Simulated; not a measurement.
# Cl2N2Zr2, PBE: a self-consistent calculation at fixed positions

Program: an electronic-structure code (development build), plane waves with its own PAW datasets. The cell matches entry 1521250 of the Crystallography Open Database, at 1.041 times its volume per atom.

## Input

Lengths are in Å, energies in eV and positions fractional. Keys for the starting density, mixing and convergence are left out.

```yaml
crystal:
  lattice:
    - [1.826444, 3.163492, 0.0]
    - [-1.826444, 3.163492, 0.0]
    - [0.0, -2.108995, 9.349393]
  atoms:
    - { symbol: Cl, position: [0.3868, 0.3868, 0.1604] }
    - { symbol: Cl, position: [0.6132, 0.6132, 0.8396] }
    - { symbol: "N", position: [0.2039, 0.2039, 0.6117] }
    - { symbol: "N", position: [0.7961, 0.7961, 0.3883] }
    - { symbol: Zr, position: [0.1194, 0.1194, 0.3582] }
    - { symbol: Zr, position: [0.8806, 0.8806, 0.6418] }
kpoints:
  mp_grid: { grid: [6, 6, 2], shift: [0.5, 0.5, 0.0] }
magnetization:
  spin_polarized: false
scf:
  occupations: { method: fermi_dirac }
  lower_state_search: "off"
hamiltonian:
  pseudopotentials: { kind: paw }
  xc: pbe
basis:
  ecutwfc: 420
```

## Result

- Free energy: -11305.1293 eV per cell, -1884.1882 eV per atom (its zero depends on the PAW datasets)
- Energy extrapolated to zero smearing: -11305.1293 eV per cell
- Valence electrons: 48
- k-points at the start of the run: 24
- Spin: not polarised

Electrons near each atom are the smooth valence density's integral over a sphere (radii in Å: Cl 1.28, N 1.02, Zr 1.40). The spheres may overlap, only waves up to 11 Å⁻¹ are summed, and the values aren't ionic charges.

| Atom | Electrons |
|---|---|
| Cl 1 | 6.22 |
| Cl 2 | 6.22 |
| N 3 | 4.99 |
| N 4 | 4.99 |
| Zr 5 | 10.17 |
| Zr 6 | 10.17 |

Long-wave Fourier components of the smooth valence density, as its integral over the cell times exp(-iG·r), in electrons:

| h k l | d, Å | Re | Im |
|---|---|---|---|
| 0 0 1 | 9.349 | -14.1 | 0.00 |
| 0 0 2 | 4.675 | -6.60 | 0.00 |
| 0 1 0 | 3.144 | 5.45 | 0.00 |
| 1 1 -1 | 3.144 | 5.45 | 0.00 |
| 1 0 0 | 3.144 | 5.45 | 0.00 |
| 0 0 3 | 3.116 | 7.25 | 0.00 |
| 0 1 -1 | 3.086 | -4.17 | 0.00 |
| 1 0 -1 | 3.086 | -4.17 | 0.00 |
| 1 1 0 | 3.086 | -4.17 | 0.00 |
| 0 1 1 | 2.884 | -14.7 | 0.00 |
| 1 1 -2 | 2.884 | -14.7 | 0.00 |
| 1 0 1 | 2.884 | -14.7 | 0.00 |
| 0 1 -2 | 2.756 | 3.55 | 0.00 |
| 1 1 1 | 2.756 | 3.55 | 0.00 |

This state isn't known to be the ground state.
